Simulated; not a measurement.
# SrSb2O6N, r2SCAN: a self-consistent calculation at fixed positions

Program: an electronic-structure code (development build), plane waves with its own PAW datasets. The cell is a crystal's, with a point defect. It was generated, and needn't be a real material.

## Input

Lengths are in Å, energies in eV and positions fractional. Keys for the starting density, mixing and convergence are left out.

```yaml
crystal:
  lattice:
    - [2.744345, 4.816717, -0.005314]
    - [-2.751691, 4.820958, -0.006225]
    - [0.000927, -0.00678, 5.614044]
  atoms:
    - { symbol: Sr, position: [0.995721, 0.009575, 0.975515] }
    - { symbol: Sb, position: [0.326499, 0.346729, 0.485047] }
    - { symbol: Sb, position: [0.6782, 0.649172, 0.46489] }
    - { symbol: O, position: [0.392825, 0.613812, 0.304087] }
    - { symbol: O, position: [0.004265, 0.379229, 0.298492] }
    - { symbol: O, position: [0.630184, 0.999803, 0.291933] }
    - { symbol: O, position: [0.992696, 0.62425, 0.694608] }
    - { symbol: O, position: [0.624496, 0.368552, 0.691956] }
    - { symbol: O, position: [0.373341, 0.98727, 0.708882] }
    - { symbol: "N", position: [0.063198, 0.795912, 0.521389] }
kpoints:
  mp_grid: { grid: [4, 4, 3], shift: [0.0, 0.0, 0.0] }
magnetization:
  spin_polarized: false
scf:
  occupations: { method: tetrahedron }
hamiltonian:
  pseudopotentials: { kind: paw }
  xc: r2scan
total_charge: 2
basis:
  ecutwfc: 500
```

## Result

- Free energy: -20357.0530 eV per cell, -2035.7053 eV per atom (its zero depends on the PAW datasets)
- Valence electrons: 79
- k-points at the start of the run: 26
- Spin: not polarised

Electrons near each atom are the smooth valence density's integral over a sphere (radii in Å: Sr 1.40, Sb 1.40, O 0.95, N 1.02). The spheres may overlap, only waves up to 11 Å⁻¹ are summed, and the values aren't ionic charges.

| Atom | Electrons |
|---|---|
| Sr 1 | 7.88 |
| Sb 2 | 13.42 |
| Sb 3 | 13.49 |
| O 4 | 5.70 |
| O 5 | 5.73 |
| O 6 | 5.56 |
| O 7 | 5.67 |
| O 8 | 5.59 |
| O 9 | 5.45 |
| N 10 | 4.49 |

Long-wave Fourier components of the smooth valence density, as its integral over the cell times exp(-iG·r), in electrons:

| h k l | d, Å | Re | Im |
|---|---|---|---|
| 0 0 1 | 5.614 | -31.0 | -2.20 |
| 1 1 0 | 4.819 | -5.41 | 2.66 |
| 0 1 0 | 4.777 | -9.73 | 3.26 |
| 1 0 0 | 4.771 | -4.43 | -0.59 |
| 1 1 -1 | 3.661 | 13.8 | -6.25 |
| 1 1 1 | 3.652 | 12.1 | -0.08 |
| 0 1 -1 | 3.641 | 17.7 | -6.79 |
| 1 0 -1 | 3.637 | 10.4 | -1.33 |
| 0 1 1 | 3.636 | 18.2 | 0.00 |
| 1 0 1 | 3.634 | 13.8 | 3.83 |
| 0 0 2 | 2.807 | 2.19 | 5.32 |
| 1 2 0 | 2.775 | 8.26 | 1.55 |
| 2 1 0 | 2.772 | 9.40 | 1.25 |
| 1 -1 0 | 2.748 | 8.67 | -2.73 |

This state isn't known to be the ground state.
